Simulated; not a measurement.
# F8Pb4, PBE: a self-consistent calculation at fixed positions

Program: an electronic-structure code (development build), plane waves with its own PAW datasets. The cell is strained, with displaced atoms. It was generated, and needn't be a real material.

## Input

Lengths are in Å, energies in eV and positions fractional. Keys for the starting density, mixing and convergence are left out.

```yaml
crystal:
  lattice:
    - [-3.07182, 5.871666, 2.955461]
    - [2.882595, -3.137009, 6.12405]
    - [3.097292, 3.029197, -0.161255]
  atoms:
    - { symbol: F, position: [0.110233, 0.19755, 0.453349] }
    - { symbol: F, position: [0.114162, 0.693134, 0.932742] }
    - { symbol: F, position: [0.629557, 0.941844, 0.246034] }
    - { symbol: F, position: [0.611118, 0.401146, 0.717248] }
    - { symbol: F, position: [0.375572, 0.550233, 0.296002] }
    - { symbol: F, position: [0.35402, 0.067094, 0.846934] }
    - { symbol: F, position: [0.862431, 0.335777, 0.031039] }
    - { symbol: F, position: [0.868118, 0.818642, 0.581498] }
    - { symbol: Pb, position: [0.979461, 0.988538, 0.993475] }
    - { symbol: Pb, position: [0.014667, 0.494796, 0.48938] }
    - { symbol: Pb, position: [0.515911, 0.738758, 0.734197] }
    - { symbol: Pb, position: [0.512638, 0.277898, 0.278037] }
kpoints:
  mp_grid: { grid: [3, 3, 4], shift: [0.0, 0.5, 0.0] }
magnetization:
  spin_polarized: false
scf:
  occupations: { method: fermi_dirac }
  lower_state_search: "off"
hamiltonian:
  pseudopotentials: { kind: paw }
  xc: pbe
basis:
  ecutwfc: 420
```

## Result

- Free energy: -54098.0207 eV per cell, -4508.1684 eV per atom (its zero depends on the PAW datasets)
- Energy extrapolated to zero smearing: -54098.0207 eV per cell
- Valence electrons: 112
- k-points at the start of the run: 19
- Spin: not polarised

Electrons near each atom are the smooth valence density's integral over a sphere (radii in Å: F 0.96, Pb 1.40). The spheres may overlap, only waves up to 11 Å⁻¹ are summed, and the values aren't ionic charges.

| Atom | Electrons |
|---|---|
| F 1 | 6.65 |
| F 2 | 6.66 |
| F 3 | 6.66 |
| F 4 | 6.68 |
| F 5 | 6.67 |
| F 6 | 6.63 |
| F 7 | 6.66 |
| F 8 | 6.68 |
| Pb 9 | 11.72 |
| Pb 10 | 11.72 |
| Pb 11 | 11.68 |
| Pb 12 | 11.77 |

Long-wave Fourier components of the smooth valence density, as its integral over the cell times exp(-iG·r), in electrons:

| h k l | d, Å | Re | Im |
|---|---|---|---|
| 0 1 0 | 7.352 | -3.15 | -1.41 |
| 1 0 0 | 6.936 | 0.50 | 2.99 |
| 1 -1 0 | 5.513 | 3.14 | 0.30 |
| 1 1 0 | 4.679 | 2.27 | 4.29 |
| 0 0 1 | 4.200 | -1.48 | 1.46 |
| 1 0 1 | 4.057 | 1.87 | 2.47 |
| 1 -1 1 | 3.715 | 1.93 | -4.60 |
| 0 2 0 | 3.676 | -0.27 | 7.45 |
| 0 1 -1 | 3.657 | 30.5 | -0.62 |
| 0 1 1 | 3.637 | -0.78 | 2.94 |
| 1 -2 0 | 3.492 | 36.4 | -1.12 |
| 2 0 0 | 3.468 | 32.9 | -2.35 |
| 1 1 1 | 3.409 | 34.6 | -1.22 |
| 2 -1 0 | 3.354 | -3.49 | 2.12 |

This state isn't known to be the ground state.
